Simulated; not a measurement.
# TeNa, PBE: a self-consistent calculation at fixed positions

Program: an electronic-structure code (development build), plane waves with its own PAW datasets. The system is an isolated atom, molecule or cluster in a periodic box.

## Input

Lengths are in Å, energies in eV and positions fractional. Keys for the starting density, mixing and convergence are left out.

```yaml
crystal:
  lattice:
    - [11.390762, 0.0, 0.0]
    - [0.0, 12.354189, 0.0]
    - [0.0, 0.0, 12.170956]
  atoms:
    - { symbol: Te, position: [0.225282, 0.615653, 0.846832] }
    - { symbol: Na, position: [0.385127, 0.785611, 0.706311] }
kpoints:
  mp_grid: { grid: [1, 1, 1], shift: [0.0, 0.0, 0.0] }
magnetization:
  spin_polarized: false
scf:
  occupations: { method: gaussian, width: 0.0431 }
  lower_state_search: "off"
hamiltonian:
  pseudopotentials: { kind: paw }
  xc: pbe
basis:
  ecutwfc: 420
```

## Result

- Free energy: -8464.6968 eV per cell, -4232.3484 eV per atom (its zero depends on the PAW datasets)
- Energy extrapolated to zero smearing: -8464.6774 eV per cell
- Valence electrons: 25
- k-points at the start of the run: 1
- Spin: not polarised

Electrons near each atom are the smooth valence density's integral over a sphere (radii in Å: Te 1.40, Na 1.40). The spheres may overlap, only waves up to 11 Å⁻¹ are summed, and the values aren't ionic charges.

| Atom | Electrons |
|---|---|
| Te 1 | 13.93 |
| Na 2 | 8.11 |

Long-wave Fourier components of the smooth valence density, as its integral over the cell times exp(-iG·r), in electrons:

| h k l | d, Å | Re | Im |
|---|---|---|---|
| 0 1 0 | 12.354 | -10.1 | 18.6 |
| 0 0 1 | 12.171 | 6.83 | 21.0 |
| 1 0 0 | 11.391 | -3.76 | -21.1 |
| 0 1 1 | 8.670 | -22.9 | -3.96 |
| 0 1 -1 | 8.670 | 9.08 | 11.3 |
| 1 1 0 | 8.374 | 12.2 | 5.57 |
| 1 -1 0 | 8.374 | -18.2 | 14.3 |
| 1 0 1 | 8.317 | 20.4 | -11.0 |
| 1 0 -1 | 8.317 | -14.5 | -3.10 |
| 1 1 1 | 6.899 | 0.20 | 19.0 |
| 1 1 -1 | 6.899 | 6.72 | -1.54 |
| 1 -1 1 | 6.899 | -16.7 | -11.4 |
| 1 -1 -1 | 6.899 | 7.41 | 19.4 |
| 0 2 0 | 6.177 | -5.59 | -10.6 |

This state isn't known to be the ground state.
